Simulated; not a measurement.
# Co2O4Ag2, r2SCAN with spin-orbit coupling: a self-consistent calculation at fixed positions

Program: an electronic-structure code (development build), plane waves with its own PAW datasets. The cell is a known structure type with other elements put in, at an estimated volume. It was generated, and needn't be a real material.

## Input

Lengths are in Å, energies in eV and positions fractional. Keys for the starting density, mixing and convergence are left out.

```yaml
crystal:
  lattice:
    - [5.244224, 0.0, 0.0]
    - [-2.622112, 4.541635, 0.0]
    - [0.0, -3.027753, 4.603699]
  atoms:
    - { symbol: Co, position: [0.372, 0.744, 0.116], spin: 3, spin_axis: [0.0, -0.54949, 0.8355] }
    - { symbol: Co, position: [0.628, 0.256, 0.884], spin: -3, spin_axis: [0.0, -0.54949, 0.8355] }
    - { symbol: O, position: [0.5, 0.0, 0.5] }
    - { symbol: O, position: [0.5, 0.0, 0.0] }
    - { symbol: O, position: [0.0, 0.5, 0.0] }
    - { symbol: O, position: [0.5, 0.5, 0.0] }
    - { symbol: Ag, position: [0.124, 0.248, 0.372] }
    - { symbol: Ag, position: [0.876, 0.752, 0.628] }
kpoints:
  mp_grid: { grid: [4, 5, 4], shift: [0.5, 0.5, 0.5] }
magnetization:
  noncollinear: true
  spin_orbit: true
scf:
  occupations: { method: gaussian, width: 0.0787 }
hamiltonian:
  pseudopotentials: { kind: paw_fr }
  xc: r2scan
basis:
  ecutwfc: 500
```

## Result

- Free energy: -27717.7181 eV per cell, -3464.7148 eV per atom (its zero depends on the PAW datasets)
- Energy extrapolated to zero smearing: -27717.7160 eV per cell
- Valence electrons: 96
- k-points at the start of the run: 80
- Spin: spinor wavefunctions
- Total spin moment of the cell: about (0.0, 0.0, 0.0) μB

Electrons near each atom are the smooth valence density's integral over a sphere (radii in Å: Co 1.39, O 0.95, Ag 1.40). The spheres may overlap, only waves up to 11 Å⁻¹ are summed, and the values aren't ionic charges. The spin moments are the program's own, under a smooth weight round each atom that overlaps its neighbours', so an atom can show some of a neighbour's spin and they needn't add up to the total.

| Atom | Electrons | Spin moment (x, y, z), μB |
|---|---|---|
| Co 1 | 19.96 | 0.00, -1.24, 1.89 |
| Co 2 | 19.96 | 0.00, 1.24, -1.89 |
| O 3 | 5.71 | 0.00, 0.00, 0.00 |
| O 4 | 6.00 | 0.00, 0.00, 0.00 |
| O 5 | 6.01 | 0.00, 0.00, 0.00 |
| O 6 | 6.00 | 0.00, 0.00, 0.00 |
| Ag 7 | 17.82 | 0.00, -0.02, 0.02 |
| Ag 8 | 17.82 | 0.00, 0.02, -0.02 |

Long-wave Fourier components of the smooth valence density, as its integral over the cell times exp(-iG·r), in electrons:

| h k l | d, Å | Re | Im |
|---|---|---|---|
| 0 0 1 | 4.604 | 10.4 | 0.00 |
| 0 1 -1 | 4.314 | -8.39 | 0.00 |
| 1 0 0 | 4.314 | -8.39 | 0.00 |
| 1 -1 0 | 4.314 | -8.39 | 0.00 |
| 0 1 0 | 3.795 | -0.65 | 0.00 |
| 1 0 -1 | 3.795 | -0.65 | 0.00 |
| 1 -1 1 | 3.795 | -0.65 | 0.00 |
| 1 0 1 | 2.749 | -47.2 | 0.00 |
| 1 -1 -1 | 2.749 | -47.2 | 0.00 |
| 0 1 -2 | 2.749 | -47.2 | 0.00 |
| 1 1 -1 | 2.622 | 45.7 | 0.00 |
| 1 -2 1 | 2.622 | 45.7 | 0.00 |
| 2 -1 0 | 2.622 | 45.7 | 0.00 |
| 0 1 1 | 2.360 | -8.72 | 0.00 |

This state isn't known to be the ground state.
